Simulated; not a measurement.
# Ru2Cl6, r2SCAN: a self-consistent calculation at fixed positions

Program: an electronic-structure code (development build), plane waves with its own PAW datasets. The cell is a known structure type with other elements put in, at an estimated volume. It was generated, and needn't be a real material.

## Input

Lengths are in Å, energies in eV and positions fractional. Keys for the starting density, mixing and convergence are left out.

```yaml
crystal:
  lattice:
    - [6.40698239, 0.0, 0.0]
    - [-3.2034917, 5.54861409, 0.0]
    - [0.0, 0.0, 6.89011481]
  atoms:
    - { symbol: Ru, position: [0.3333, 0.6667, 0.25] }
    - { symbol: Ru, position: [0.6666, 0.3333, 0.75] }
    - { symbol: Cl, position: [0.3333, 0.0, 0.25] }
    - { symbol: Cl, position: [0.3333, 0.3333, 0.75] }
    - { symbol: Cl, position: [0.0, 0.3333, 0.25] }
    - { symbol: Cl, position: [0.6667, 0.0, 0.75] }
    - { symbol: Cl, position: [0.6667, 0.6667, 0.25] }
    - { symbol: Cl, position: [0.0, 0.6667, 0.75] }
kpoints:
  mp_grid: { grid: [3, 3, 3], shift: [0.0, 0.0, 0.5] }
magnetization:
  spin_polarized: false
scf:
  occupations: { method: fermi_dirac }
  lower_state_search: "off"
hamiltonian:
  pseudopotentials: { kind: paw }
  xc: r2scan
basis:
  ecutwfc: 500
```

## Result

- Free energy: -18282.9535 eV per cell, -2285.3692 eV per atom (its zero depends on the PAW datasets)
- Energy extrapolated to zero smearing: -18282.7459 eV per cell
- Valence electrons: 74
- k-points at the start of the run: 10
- Spin: not polarised

Electrons near each atom are the smooth valence density's integral over a sphere (radii in Å: Ru 1.40, Cl 1.28). The spheres may overlap, only waves up to 11 Å⁻¹ are summed, and the values aren't ionic charges.

| Atom | Electrons |
|---|---|
| Ru 1 | 15.34 |
| Ru 2 | 15.34 |
| Cl 3 | 6.26 |
| Cl 4 | 6.26 |
| Cl 5 | 6.26 |
| Cl 6 | 6.26 |
| Cl 7 | 6.26 |
| Cl 8 | 6.26 |

Long-wave Fourier components of the smooth valence density, as the integral over the cell of the density times exp(-iG·r), in electrons:

| h k l | d, Å | Re | Im |
|---|---|---|---|
| 0 1 0 | 5.549 | -13.5 | 0.00 |
| 1 -1 0 | 5.549 | -13.5 | 0.00 |
| 1 0 0 | 5.549 | -13.5 | 0.00 |
| 0 1 1 | 4.322 | 21.1 | 0.00 |
| 0 1 -1 | 4.322 | -21.1 | 0.00 |
| 1 -1 1 | 4.322 | 21.1 | 0.01 |
| 1 -1 -1 | 4.322 | -21.1 | -0.01 |
| 1 0 1 | 4.322 | -21.1 | -0.01 |
| 1 0 -1 | 4.322 | 21.1 | 0.01 |
| 0 0 2 | 3.445 | -45.0 | 0.00 |
| 1 -2 0 | 3.204 | 9.05 | 0.01 |
| 1 1 0 | 3.204 | 9.05 | 0.01 |
| 2 -1 0 | 3.204 | 9.05 | 0.01 |
| 0 1 2 | 2.927 | 9.29 | 0.00 |

This state isn't known to be the ground state.
